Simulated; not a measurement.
# W2Co2AlC, r2SCAN: a self-consistent calculation at fixed positions

Program: an electronic-structure code (development build), plane waves with its own PAW datasets. The cell is a known structure type with other elements put in, at an estimated volume. It was generated, and needn't be a real material.

## Input

Lengths are in Å, energies in eV and positions fractional. Keys for the starting density, mixing and convergence are left out.

```yaml
crystal:
  lattice:
    - [-1.832601, 2.721257, 3.913774]
    - [3.665202, 0.0, 0.0]
    - [1.832601, 2.721257, -3.913774]
  atoms:
    - { symbol: W, position: [0.19023, 0.69023, 0.80977] }
    - { symbol: W, position: [0.80977, 0.30977, 0.19023] }
    - { symbol: Co, position: [0.292, 0.0, 0.292] }
    - { symbol: Co, position: [0.708, 0.0, 0.708] }
    - { symbol: Al, position: [0.5, 0.5, 0.5] }
    - { symbol: C, position: [0.0, 0.0, 0.0] }
kpoints:
  mp_grid: { grid: [4, 5, 4], shift: [0.5, 0.5, 0.5] }
magnetization:
  spin_polarized: false
scf:
  occupations: { method: fermi_dirac }
  lower_state_search: "off"
hamiltonian:
  pseudopotentials: { kind: paw }
  xc: r2scan
basis:
  ecutwfc: 500
```

## Result

- Free energy: -31845.2869 eV per cell, -5307.5478 eV per atom (its zero depends on the PAW datasets)
- Energy extrapolated to zero smearing: -31845.1982 eV per cell
- Valence electrons: 69
- k-points at the start of the run: 26
- Spin: not polarised

Electrons near each atom are the smooth valence density's integral over a sphere (radii in Å: W 1.40, Co 1.39, Al 1.40, C 1.06). The spheres may overlap, only waves up to 11 Å⁻¹ are summed, and the values aren't ionic charges.

| Atom | Electrons |
|---|---|
| W 1 | 12.09 |
| W 2 | 12.09 |
| Co 3 | 18.22 |
| Co 4 | 18.22 |
| Al 5 | 3.17 |
| C 6 | 4.74 |

Long-wave Fourier components of the smooth valence density, as its integral over the cell times exp(-iG·r), in electrons:

| h k l | d, Å | Re | Im |
|---|---|---|---|
| 0 0 1 | 4.468 | 1.34 | 0.00 |
| 1 0 0 | 4.468 | 1.34 | 0.00 |
| 1 0 -1 | 3.914 | 18.8 | 0.00 |
| 0 1 0 | 3.319 | 22.4 | 0.00 |
| 1 -1 -1 | 3.319 | 22.4 | 0.00 |
| 1 -1 0 | 3.040 | -18.5 | 0.00 |
| 0 1 1 | 3.040 | -18.5 | 0.00 |
| 1 0 1 | 2.721 | -5.64 | 0.00 |
| 1 1 0 | 2.401 | 3.91 | 0.00 |
| 2 -1 -1 | 2.401 | 3.91 | 0.00 |
| 0 1 -1 | 2.401 | 3.91 | 0.00 |
| 1 -1 -2 | 2.401 | 3.91 | 0.00 |
| 2 0 -1 | 2.353 | -13.3 | 0.00 |
| 1 0 -2 | 2.353 | -13.3 | 0.00 |

This state isn't known to be the ground state.
